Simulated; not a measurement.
# Al2O8P2, r2SCAN: a self-consistent calculation at fixed positions

Program: an electronic-structure code (development build), plane waves with its own PAW datasets. The cell is strained, with displaced atoms. It was generated, and needn't be a real material.

## Input

Lengths are in Å, energies in eV and positions fractional. Keys for the starting density, mixing and convergence are left out.

```yaml
crystal:
  lattice:
    - [3.60219, 3.588021, -0.022512]
    - [3.430022, -3.415804, -0.039117]
    - [0.060886, -0.016409, -6.989369]
  atoms:
    - { symbol: Al, position: [0.213333, 0.810912, 0.761726] }
    - { symbol: Al, position: [0.78894, 0.214919, 0.250469] }
    - { symbol: O, position: [0.24969, 0.110167, 0.840951] }
    - { symbol: O, position: [0.775716, 0.86662, 0.347175] }
    - { symbol: O, position: [0.131468, 0.259562, 0.157601] }
    - { symbol: O, position: [0.879243, 0.76487, 0.651325] }
    - { symbol: P, position: [0.302868, 0.315253, 0.008053] }
    - { symbol: P, position: [0.696082, 0.7013, 0.505372] }
    - { symbol: O, position: [0.587824, 0.264976, 0.05532] }
    - { symbol: O, position: [0.405521, 0.708462, 0.559888] }
    - { symbol: O, position: [0.257171, 0.591388, 0.943534] }
    - { symbol: O, position: [0.72895, 0.404124, 0.44841] }
kpoints:
  mp_grid: { grid: [4, 4, 3], shift: [0.5, 0.0, 0.5] }
magnetization:
  spin_polarized: false
scf:
  occupations: { method: gaussian, width: 0.0207 }
  lower_state_search: "off"
hamiltonian:
  pseudopotentials: { kind: paw }
  xc: r2scan
basis:
  ecutwfc: 500
```

## Result

- Free energy: -7158.3370 eV per cell, -596.5281 eV per atom (its zero depends on the PAW datasets)
- Energy extrapolated to zero smearing: -7158.3370 eV per cell
- Valence electrons: 64
- k-points at the start of the run: 24
- Spin: not polarised

Electrons near each atom are the smooth valence density's integral over a sphere (radii in Å: Al 1.40, O 0.95, P 1.39). The spheres may overlap, only waves up to 11 Å⁻¹ are summed, and the values aren't ionic charges.

| Atom | Electrons |
|---|---|
| Al 1 | 4.98 |
| Al 2 | 4.13 |
| O 3 | 6.09 |
| O 4 | 6.15 |
| O 5 | 6.17 |
| O 6 | 6.11 |
| P 7 | 11.36 |
| P 8 | 11.40 |
| O 9 | 6.06 |
| O 10 | 6.02 |
| O 11 | 6.20 |
| O 12 | 6.09 |

Long-wave Fourier components of the smooth valence density, as the integral over the cell of the density times exp(-iG·r), in electrons:

| h k l | d, Å | Re | Im |
|---|---|---|---|
| 0 0 1 | 6.989 | -0.34 | 0.32 |
| 1 0 0 | 5.084 | -2.99 | -0.59 |
| 0 1 0 | 4.840 | -4.27 | 0.34 |
| 1 0 1 | 4.129 | 9.30 | -19.9 |
| 1 0 -1 | 4.094 | -10.1 | -18.9 |
| 0 1 1 | 4.009 | -9.78 | -17.5 |
| 0 1 -1 | 3.950 | 10.3 | -19.2 |
| 1 1 0 | 3.513 | -1.96 | 1.89 |
| 1 -1 0 | 3.499 | 8.67 | -0.62 |
| 0 0 2 | 3.494 | 10.4 | -0.56 |
| 1 1 1 | 3.161 | -0.45 | 8.34 |
| 1 -1 -1 | 3.135 | -6.77 | 0.55 |
| 1 -1 1 | 3.122 | 3.38 | -0.56 |
| 1 1 -1 | 3.116 | -1.90 | 6.47 |

This state isn't known to be the ground state.
